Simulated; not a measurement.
# F6Cr2K2, PBE +U: a self-consistent calculation at fixed positions

Program: an electronic-structure code (development build), plane waves with its own PAW datasets. The cell is strained, with displaced atoms. It was generated, and needn't be a real material.

## Input

Lengths are in Å, energies in eV and positions fractional. Keys for the starting density, mixing and convergence are left out.

```yaml
crystal:
  lattice:
    - [-0.573699, 5.717893, -0.217952]
    - [5.679042, -0.208167, 0.095502]
    - [2.48239, 2.91082, -4.130396]
  atoms:
    - { symbol: F, position: [0.19218, 0.235565, 0.009289] }
    - { symbol: F, position: [0.795097, 0.758576, 0.996908] }
    - { symbol: F, position: [0.734286, 0.236461, 0.531485] }
    - { symbol: F, position: [0.273088, 0.765657, 0.47677] }
    - { symbol: F, position: [0.724512, 0.282168, 0.986194] }
    - { symbol: F, position: [0.27668, 0.729093, 0.00205] }
    - { symbol: Cr, position: [0.99541, 0.498498, 0.00912], spin: 3.0 }
    - { symbol: K, position: [0.234959, 0.244259, 0.502554] }
    - { symbol: K, position: [0.754997, 0.76099, 0.492185] }
    - { symbol: Cr, position: [0.497279, 0.004334, 0.007103], spin: 3.0 }
kpoints:
  mp_grid: { grid: [4, 4, 5], shift: [0.5, 0.5, 0.5] }
magnetization:
  spin_polarized: true
scf:
  occupations: { method: fermi_dirac }
hamiltonian:
  pseudopotentials: { kind: paw }
  xc: pbe
  hubbard:
    sites: [{ species: Cr, l: d, u_eff: 1.55 }]
    projectors: all-electron-ortho-atomic
basis:
  ecutwfc: 420
```

## Result

- Free energy: -14687.4170 eV per cell, -1468.7417 eV per atom (its zero depends on the PAW datasets)
- Energy extrapolated to zero smearing: -14687.4156 eV per cell
- Valence electrons: 88
- k-points at the start of the run: 40
- Spin: collinear
- Total spin moment of the cell: about 8.0 μB

Electrons near each atom are the smooth valence density's integral over a sphere (radii in Å: F 0.96, Cr 1.40, K 1.40). The spheres may overlap, only waves up to 11 Å⁻¹ are summed, and the values aren't ionic charges. The spin moments are the program's own, from other spheres that don't overlap.

| Atom | Electrons | Spin moment, μB |
|---|---|---|
| F 1 | 6.74 | 0.03 |
| F 2 | 6.74 | 0.03 |
| F 3 | 6.76 | 0.04 |
| F 4 | 6.76 | 0.04 |
| F 5 | 6.82 | 0.04 |
| F 6 | 6.81 | 0.04 |
| Cr 7 | 13.79 | 2.99 |
| K 8 | 7.87 | 0.00 |
| K 9 | 7.87 | 0.00 |
| Cr 10 | 14.09 | 2.87 |

Long-wave Fourier components of the smooth valence density, as its integral over the cell times exp(-iG·r), in electrons:

| h k l | d, Å | Re | Im |
|---|---|---|---|
| 1 0 1 | 4.824 | -0.17 | -0.02 |
| 0 1 0 | 4.681 | 0.71 | -0.34 |
| 0 1 1 | 4.572 | -0.30 | -0.31 |
| 1 0 0 | 4.502 | 1.26 | 0.36 |
| 1 -1 0 | 4.298 | -21.5 | 0.02 |
| 0 0 1 | 4.059 | 21.7 | -0.79 |
| 1 1 1 | 3.754 | -20.6 | 1.37 |
| 1 -1 1 | 3.068 | -17.6 | -1.46 |
| 1 -1 -1 | 2.847 | -17.2 | -1.23 |
| 2 0 1 | 2.841 | 19.7 | -0.93 |
| 0 2 1 | 2.814 | 17.4 | -1.66 |
| 1 1 2 | 2.801 | -16.5 | 0.45 |
| 1 1 0 | 2.713 | -15.8 | -1.66 |
| 2 -1 1 | 2.614 | 10.2 | 0.73 |

This state isn't known to be the ground state.
